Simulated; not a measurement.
# Ca4As4Cd2, PBE: a self-consistent calculation at fixed positions

Program: an electronic-structure code (development build), plane waves with its own PAW datasets. The cell is a crystal's, with a point defect. It was generated, and needn't be a real material.

## Input

Lengths are in Å, energies in eV and positions fractional. Keys for the starting density, mixing and convergence are left out.

```yaml
crystal:
  lattice:
    - [4.218967, 0.024127, -0.003412]
    - [2.063351, -8.263738, 0.022887]
    - [0.005646, 0.021281, -7.395601]
  atoms:
    - { symbol: Ca, position: [0.291944, 0.407282, 0.429032] }
    - { symbol: Ca, position: [0.700031, 0.603452, 0.93227] }
    - { symbol: As, position: [0.46793, 0.073106, 0.775381] }
    - { symbol: Ca, position: [0.51185, 0.941305, 0.264543] }
    - { symbol: Cd, position: [0.109145, 0.802349, 0.615404] }
    - { symbol: Cd, position: [0.90382, 0.197418, 0.112673] }
    - { symbol: As, position: [0.062503, 0.863082, 0.980419] }
    - { symbol: As, position: [0.947796, 0.119099, 0.480176] }
    - { symbol: As, position: [0.322778, 0.361651, 0.996535] }
    - { symbol: Ca, position: [0.688436, 0.638613, 0.506582] }
kpoints:
  mp_grid: { grid: [5, 2, 3], shift: [0.5, 0.0, 0.5] }
magnetization:
  spin_polarized: false
scf:
  occupations: { method: fermi_dirac }
  lower_state_search: "off"
hamiltonian:
  pseudopotentials: { kind: paw }
  xc: pbe
basis:
  ecutwfc: 420
```

## Result

- Free energy: -43201.1232 eV per cell, -4320.1123 eV per atom (its zero depends on the PAW datasets)
- Energy extrapolated to zero smearing: -43201.0178 eV per cell
- Valence electrons: 140
- k-points at the start of the run: 16
- Spin: not polarised

Electrons near each atom are the smooth valence density's integral over a sphere (radii in Å: Ca 1.40, As 1.40, Cd 1.40). The spheres may overlap, only waves up to 11 Å⁻¹ are summed, and the values aren't ionic charges.

| Atom | Electrons |
|---|---|
| Ca 1 | 8.47 |
| Ca 2 | 8.45 |
| As 3 | 13.59 |
| Ca 4 | 8.49 |
| Cd 5 | 18.93 |
| Cd 6 | 18.80 |
| As 7 | 13.97 |
| As 8 | 13.95 |
| As 9 | 14.03 |
| Ca 10 | 8.74 |

Long-wave Fourier components of the smooth valence density, as the integral over the cell of the density times exp(-iG·r), in electrons:

| h k l | d, Å | Re | Im |
|---|---|---|---|
| 0 1 0 | 8.275 | 23.2 | -5.26 |
| 0 0 1 | 7.396 | 6.83 | 5.66 |
| 0 1 -1 | 5.530 | 16.5 | -19.0 |
| 0 1 1 | 5.498 | -22.4 | -11.3 |
| 0 2 0 | 4.138 | -12.5 | -0.24 |
| 1 0 0 | 4.099 | 17.4 | -8.08 |
| 1 1 0 | 4.077 | 17.3 | 5.35 |
| 0 0 2 | 3.698 | 35.5 | -9.97 |
| 0 2 -1 | 3.620 | -6.65 | 12.2 |
| 0 2 1 | 3.602 | -0.01 | 14.0 |
| 1 0 1 | 3.590 | 6.64 | -4.65 |
| 1 0 -1 | 3.581 | -13.8 | 5.58 |
| 1 1 1 | 3.571 | -15.1 | -1.77 |
| 1 1 -1 | 3.570 | 8.29 | 6.68 |

This state isn't known to be the ground state.
